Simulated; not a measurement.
# Cr3Pb4, r2SCAN: a self-consistent calculation at fixed positions

Program: an electronic-structure code (development build), plane waves with its own PAW datasets. The cell is a crystal's, with a point defect. It was generated, and needn't be a real material.

## Input

Lengths are in Å, energies in eV and positions fractional. Keys for the starting density, mixing and convergence are left out.

```yaml
crystal:
  lattice:
    - [6.890932, 0.025123, 0.0127]
    - [0.022696, 6.158663, -0.008716]
    - [0.006692, -0.005084, 3.570968]
  atoms:
    - { symbol: Cr, position: [0.158666, 0.985764, 0.258887] }
    - { symbol: Cr, position: [0.850918, 0.001673, 0.758299] }
    - { symbol: Cr, position: [0.341821, 0.475243, 0.239634] }
    - { symbol: Pb, position: [0.629873, 0.201018, 0.287273] }
    - { symbol: Pb, position: [0.365246, 0.805377, 0.760618] }
    - { symbol: Pb, position: [0.128502, 0.301308, 0.727567] }
    - { symbol: Pb, position: [0.872171, 0.708236, 0.262746] }
kpoints:
  mp_grid: { grid: [3, 3, 5], shift: [0.0, 0.0, 0.0] }
magnetization:
  spin_polarized: false
scf:
  occupations: { method: fermi_dirac }
  lower_state_search: "off"
hamiltonian:
  pseudopotentials: { kind: paw }
  xc: r2scan
basis:
  ecutwfc: 500
```

## Result

- Free energy: -57822.9888 eV per cell, -8260.4270 eV per atom (its zero depends on the PAW datasets)
- Energy extrapolated to zero smearing: -57822.8332 eV per cell
- Valence electrons: 98
- k-points at the start of the run: 23
- Spin: not polarised

Electrons near each atom are the smooth valence density's integral over a sphere (radii in Å: Cr 1.40, Pb 1.40). The spheres may overlap, only waves up to 11 Å⁻¹ are summed, and the values aren't ionic charges.

| Atom | Electrons |
|---|---|
| Cr 1 | 13.57 |
| Cr 2 | 13.54 |
| Cr 3 | 13.39 |
| Pb 4 | 12.19 |
| Pb 5 | 12.30 |
| Pb 6 | 12.39 |
| Pb 7 | 12.23 |

Long-wave Fourier components of the smooth valence density, as its integral over the cell times exp(-iG·r), in electrons:

| h k l | d, Å | Re | Im |
|---|---|---|---|
| 1 0 0 | 6.891 | 8.06 | -11.5 |
| 0 1 0 | 6.159 | 13.5 | -0.94 |
| 1 1 0 | 4.609 | 10.4 | 11.3 |
| 1 -1 0 | 4.575 | 11.1 | 7.34 |
| 0 0 1 | 3.571 | -2.78 | -10.2 |
| 2 0 0 | 3.445 | -13.6 | 9.75 |
| 1 0 1 | 3.175 | -1.94 | 4.68 |
| 1 0 -1 | 3.166 | 0.67 | -6.78 |
| 0 1 -1 | 3.093 | -0.28 | -6.88 |
| 0 1 1 | 3.085 | -0.79 | 11.8 |
| 0 2 0 | 3.079 | 2.94 | 5.71 |
| 2 1 0 | 3.016 | -29.5 | -7.42 |
| 2 -1 0 | 2.998 | 23.2 | -7.16 |
| 1 1 1 | 2.823 | 13.4 | -4.26 |

This state isn't known to be the ground state.
